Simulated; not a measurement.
# F6FeMn, PBE +U: a self-consistent calculation at fixed positions

Program: an electronic-structure code (development build), plane waves with its own PAW datasets. The cell is a known structure type with other elements put in, then strained and with its atoms displaced. It was generated, and needn't be a real material.

## Input

Lengths are in Å, energies in eV and positions fractional. Keys for the starting density, mixing and convergence are left out.

```yaml
crystal:
  lattice:
    - [2.703532, 4.825171, 0.012919]
    - [-2.701714, 4.824121, 0.033331]
    - [-0.018449, -3.193089, 4.732046]
  atoms:
    - { symbol: F, position: [0.346428, 0.166188, 0.253718] }
    - { symbol: F, position: [0.739239, 0.35861, 0.273062] }
    - { symbol: F, position: [0.177016, 0.727439, 0.272719] }
    - { symbol: F, position: [0.630101, 0.826193, 0.736802] }
    - { symbol: F, position: [0.262298, 0.64351, 0.737389] }
    - { symbol: F, position: [0.847399, 0.254509, 0.740878] }
    - { symbol: Fe, position: [0.999803, 0.003642, 0.990849], spin: 4.0 }
    - { symbol: Mn, position: [0.502796, 0.506785, 0.49697], spin: 4.5 }
kpoints:
  mp_grid: { grid: [4, 4, 4], shift: [0.5, 0.5, 0.0] }
magnetization:
  spin_polarized: true
  magnetic_field: 2.11
scf:
  occupations: { method: methfessel_paxton, width: 0.1542 }
hamiltonian:
  pseudopotentials: { kind: paw }
  xc: pbe
  hubbard:
    projectors: all-electron-ortho-atomic
    sites: [{ species: Fe, l: d, u_eff: 5.51 }]
basis:
  ecutwfc: 420
```

## Result

- Free energy: -13228.9866 eV per cell, -1653.6233 eV per atom (its zero depends on the PAW datasets)
- Energy extrapolated to zero smearing: -13228.9866 eV per cell
- Valence electrons: 73
- k-points at the start of the run: 32
- Spin: collinear
- Total spin moment of the cell: about 7.0 μB

Electrons near each atom are the smooth valence density's integral over a sphere (radii in Å: F 0.96, Fe 1.40, Mn 1.40). The spheres may overlap, only waves up to 11 Å⁻¹ are summed, and the values aren't ionic charges. The spin moments are the program's own, from other spheres that don't overlap.

| Atom | Electrons | Spin moment, μB |
|---|---|---|
| F 1 | 6.64 | 0.00 |
| F 2 | 6.67 | 0.04 |
| F 3 | 6.67 | 0.05 |
| F 4 | 6.66 | 0.04 |
| F 5 | 6.66 | 0.02 |
| F 6 | 6.67 | 0.02 |
| Fe 7 | 14.88 | 3.46 |
| Mn 8 | 15.05 | 2.51 |

Eigenvalues of the Hubbard occupation matrices (spin up; spin down):

- Fe 7 3d: 0.98 0.98 1.00 1.00 1.00; 0.02 0.02 0.05 0.06 0.99

Long-wave Fourier components of the smooth valence density, as its integral over the cell times exp(-iG·r), in electrons:

| h k l | d, Å | Re | Im |
|---|---|---|---|
| 0 0 1 | 4.747 | -2.31 | 0.64 |
| 1 1 -1 | 4.556 | -2.83 | -0.35 |
| 0 1 0 | 4.491 | -1.80 | 0.31 |
| 1 0 0 | 4.475 | -1.33 | -0.89 |
| 1 1 0 | 4.012 | 32.1 | -2.49 |
| 1 0 -1 | 3.936 | 31.6 | -1.41 |
| 0 1 -1 | 3.911 | 32.5 | -2.69 |
| 0 1 1 | 2.857 | 14.2 | 0.06 |
| 1 1 -2 | 2.852 | 14.1 | -3.10 |
| 1 0 1 | 2.839 | 13.7 | 0.62 |
| 2 1 -1 | 2.764 | 6.79 | -3.16 |
| 1 2 -1 | 2.764 | 7.45 | -3.69 |
| 1 -1 0 | 2.703 | 7.17 | 1.93 |
| 1 1 1 | 2.463 | 1.76 | 1.01 |

This state isn't known to be the ground state.
